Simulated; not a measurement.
# Rh2Pb4, r2SCAN: a self-consistent calculation at fixed positions

Program: an electronic-structure code (development build), plane waves with its own PAW datasets. The cell is strained, with displaced atoms. It was generated, and needn't be a real material.

## Input

Lengths are in Å, energies in eV and positions fractional. Keys for the starting density, mixing and convergence are left out.

```yaml
crystal:
  lattice:
    - [-3.284324, 3.288731, 2.897106]
    - [3.295278, -3.28813, 2.90887]
    - [3.290069, 3.293874, -2.896422]
  atoms:
    - { symbol: Rh, position: [0.254535, 0.256687, 0.998959] }
    - { symbol: Rh, position: [0.760503, 0.729325, 0.999477] }
    - { symbol: Pb, position: [0.660806, 0.15898, 0.805955] }
    - { symbol: Pb, position: [0.157161, 0.352934, 0.495545] }
    - { symbol: Pb, position: [0.325753, 0.841371, 0.155265] }
    - { symbol: Pb, position: [0.81657, 0.657468, 0.501562] }
kpoints:
  mp_grid: { grid: [4, 4, 4], shift: [0.5, 0.0, 0.5] }
magnetization:
  spin_polarized: false
scf:
  occupations: { method: fermi_dirac }
  lower_state_search: "off"
hamiltonian:
  pseudopotentials: { kind: paw }
  xc: r2scan
basis:
  ecutwfc: 500
```

## Result

- Free energy: -60514.3856 eV per cell, -10085.7309 eV per atom (its zero depends on the PAW datasets)
- Energy extrapolated to zero smearing: -60514.3378 eV per cell
- Valence electrons: 90
- k-points at the start of the run: 32
- Spin: not polarised

Electrons near each atom are the smooth valence density's integral over a sphere (radii in Å: Rh 1.40, Pb 1.40). The spheres may overlap, only waves up to 11 Å⁻¹ are summed, and the values aren't ionic charges.

| Atom | Electrons |
|---|---|
| Rh 1 | 16.32 |
| Rh 2 | 16.35 |
| Pb 3 | 12.13 |
| Pb 4 | 12.11 |
| Pb 5 | 12.15 |
| Pb 6 | 12.15 |

Long-wave Fourier components of the smooth valence density, as the integral over the cell of the density times exp(-iG·r), in electrons:

| h k l | d, Å | Re | Im |
|---|---|---|---|
| 0 0 1 | 4.660 | 16.4 | 1.10 |
| 1 -1 0 | 4.652 | 15.9 | -2.38 |
| 0 1 0 | 4.363 | -3.02 | 0.27 |
| 1 0 0 | 4.355 | 0.18 | 0.35 |
| 0 1 -1 | 4.354 | -0.49 | 0.64 |
| 1 0 -1 | 4.347 | 2.15 | -1.58 |
| 1 -1 -1 | 3.293 | 8.86 | -2.50 |
| 1 -1 1 | 3.291 | 7.94 | -4.21 |
| 1 1 -1 | 2.903 | 7.85 | -0.41 |
| 0 1 1 | 2.631 | 18.3 | 1.30 |
| 1 0 1 | 2.629 | -18.7 | -2.70 |
| 1 -2 0 | 2.628 | -23.8 | -1.71 |
| 1 -2 1 | 2.626 | 14.6 | 3.42 |
| 0 1 -2 | 2.625 | -21.9 | 3.46 |

This state isn't known to be the ground state.
